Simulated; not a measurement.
# H2O2MgS2, a composed functional: a self-consistent calculation at fixed positions

Program: an electronic-structure code (development build), plane waves with its own PAW datasets. The cell is a known structure type with other elements put in, at an estimated volume. It was generated, and needn't be a real material.

## Input

Lengths are in Å, energies in eV and positions fractional. Keys for the starting density, mixing and convergence are left out.

```yaml
crystal:
  lattice:
    - [3.114313, 0.0, 0.0]
    - [-1.557151, 2.697073, 0.0]
    - [0.0, 0.0, 32.748797]
  atoms:
    - { symbol: H, position: [0.66667, 0.33333, 0.38552] }
    - { symbol: O, position: [0.66667, 0.33333, 0.41882] }
    - { symbol: Mg, position: [0.0, 0.0, 0.45953] }
    - { symbol: O, position: [0.33333, 0.66667, 0.49966] }
    - { symbol: H, position: [0.33333, 0.66667, 0.53303] }
    - { symbol: S, position: [0.0, 0.0, 0.61502] }
    - { symbol: S, position: [0.66667, 0.33333, 0.61502] }
kpoints:
  mp_grid: { grid: [7, 7, 1], shift: [0.0, 0.0, 0.0] }
magnetization:
  spin_polarized: false
scf:
  occupations: { method: gaussian, width: 0.263 }
  lower_state_search: "off"
hamiltonian:
  pseudopotentials: { kind: paw }
  xc: { exchange: r2scan, correlation: pbe }
basis:
  ecutwfc: 500
```

## Result

- Free energy: -4902.2502 eV per cell, -700.3215 eV per atom (its zero depends on the PAW datasets)
- Energy extrapolated to zero smearing: -4902.2331 eV per cell
- Valence electrons: 36
- k-points at the start of the run: 8
- Spin: not polarised

Electrons near each atom are the smooth valence density's integral over a sphere (radii in Å: H 0.66, O 0.95, Mg 1.40, S 1.32). The spheres may overlap, only waves up to 11 Å⁻¹ are summed, and the values aren't ionic charges.

| Atom | Electrons |
|---|---|
| H 1 | 0.79 |
| O 2 | 5.77 |
| Mg 3 | 9.05 |
| O 4 | 5.77 |
| H 5 | 0.78 |
| S 6 | 7.19 |
| S 7 | 7.19 |

Long-wave Fourier components of the smooth valence density, as its integral over the cell times exp(-iG·r), in electrons:

| h k l | d, Å | Re | Im |
|---|---|---|---|
| 0 0 1 | 32.749 | -31.5 | 1.98 |
| 0 0 2 | 16.374 | 20.2 | -1.08 |
| 0 0 3 | 10.916 | -7.08 | -3.57 |
| 0 0 4 | 8.187 | -2.50 | 10.2 |
| 0 0 5 | 6.550 | 5.67 | -15.4 |
| 0 0 6 | 5.458 | -3.08 | 16.3 |
| 0 0 7 | 4.678 | -2.01 | -12.3 |
| 0 0 8 | 4.094 | 5.98 | 5.38 |
| 0 0 9 | 3.639 | -6.73 | 1.41 |
| 0 0 10 | 3.275 | 4.45 | -5.32 |
| 0 0 11 | 2.977 | -0.91 | 5.47 |
| 0 0 12 | 2.729 | -1.94 | -2.94 |
| 1 0 0 | 2.697 | 3.21 | 1.84 |
| 1 -1 0 | 2.697 | 3.21 | -1.84 |

This state isn't known to be the ground state.
